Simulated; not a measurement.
# Y3Rb3S6, PBE: a self-consistent calculation at fixed positions

Program: an electronic-structure code (development build), plane waves with its own PAW datasets. The cell is a slab in vacuum. It was generated, and needn't be a real material.

## Input

Lengths are in Å, energies in eV and positions fractional. Keys for the starting density, mixing and convergence are left out.

```yaml
crystal:
  lattice:
    - [4.057708, 0.0, 0.0]
    - [-1.98105, -3.419929, 0.0]
    - [0.0, 0.0, 33.616436]
  atoms:
    - { symbol: "Y", position: [0.817609, 0.239655, 0.196211] }
    - { symbol: "Y", position: [0.909814, 0.794038, 0.413117] }
    - { symbol: "Y", position: [0.137281, 0.392109, 0.639566] }
    - { symbol: Rb, position: [0.060342, 0.817901, 0.089062] }
    - { symbol: Rb, position: [0.346612, 0.58644, 0.310166] }
    - { symbol: Rb, position: [0.510206, 0.118445, 0.542138] }
    - { symbol: S, position: [0.815094, 0.236564, 0.024118] }
    - { symbol: S, position: [0.991249, 0.791944, 0.248477] }
    - { symbol: S, position: [0.360706, 0.531744, 0.470233] }
    - { symbol: S, position: [0.460792, 0.508979, 0.157125] }
    - { symbol: S, position: [0.597721, 0.142687, 0.376616] }
    - { symbol: S, position: [0.903108, 0.724057, 0.599371] }
kpoints:
  mp_grid: { grid: [5, 5, 1], shift: [0.0, 0.0, 0.0] }
magnetization:
  spin_polarized: false
scf:
  occupations: { method: fermi_dirac }
  lower_state_search: "off"
hamiltonian:
  pseudopotentials: { kind: paw }
  xc: pbe
basis:
  ecutwfc: 420
```

## Result

- Free energy: -26774.2188 eV per cell, -2231.1849 eV per atom (its zero depends on the PAW datasets)
- Energy extrapolated to zero smearing: -26774.0944 eV per cell
- Valence electrons: 96
- k-points at the start of the run: 13
- Spin: not polarised

Electrons near each atom are the smooth valence density's integral over a sphere (radii in Å: Y 1.40, Rb 1.40, S 1.32). The spheres may overlap, only waves up to 11 Å⁻¹ are summed, and the values aren't ionic charges.

| Atom | Electrons |
|---|---|
| Y 1 | 8.91 |
| Y 2 | 8.87 |
| Y 3 | 8.91 |
| Rb 4 | 7.52 |
| Rb 5 | 7.54 |
| Rb 6 | 7.55 |
| S 7 | 4.89 |
| S 8 | 5.39 |
| S 9 | 5.26 |
| S 10 | 5.48 |
| S 11 | 5.53 |
| S 12 | 5.53 |

Long-wave Fourier components of the smooth valence density, as its integral over the cell times exp(-iG·r), in electrons:

| h k l | d, Å | Re | Im |
|---|---|---|---|
| 0 0 1 | 33.616 | -22.7 | -31.9 |
| 0 0 2 | 16.808 | 4.59 | -18.6 |
| 0 0 3 | 11.206 | 1.78 | 1.91 |
| 0 0 4 | 8.404 | -12.5 | 1.70 |
| 0 0 5 | 6.723 | 15.5 | -8.56 |
| 0 0 6 | 5.603 | -2.24 | -1.42 |
| 0 0 7 | 4.802 | -4.10 | -4.09 |
| 0 0 8 | 4.202 | -2.71 | -8.11 |
| 0 0 9 | 3.735 | -1.14 | 15.9 |
| 1 0 0 | 3.511 | 7.53 | 2.34 |
| 1 0 1 | 3.492 | 10.4 | 3.58 |
| 1 0 -1 | 3.492 | -0.17 | 3.71 |
| 1 -1 0 | 3.468 | -3.17 | -0.03 |
| 1 -1 1 | 3.450 | -4.73 | 0.32 |

This state isn't known to be the ground state.
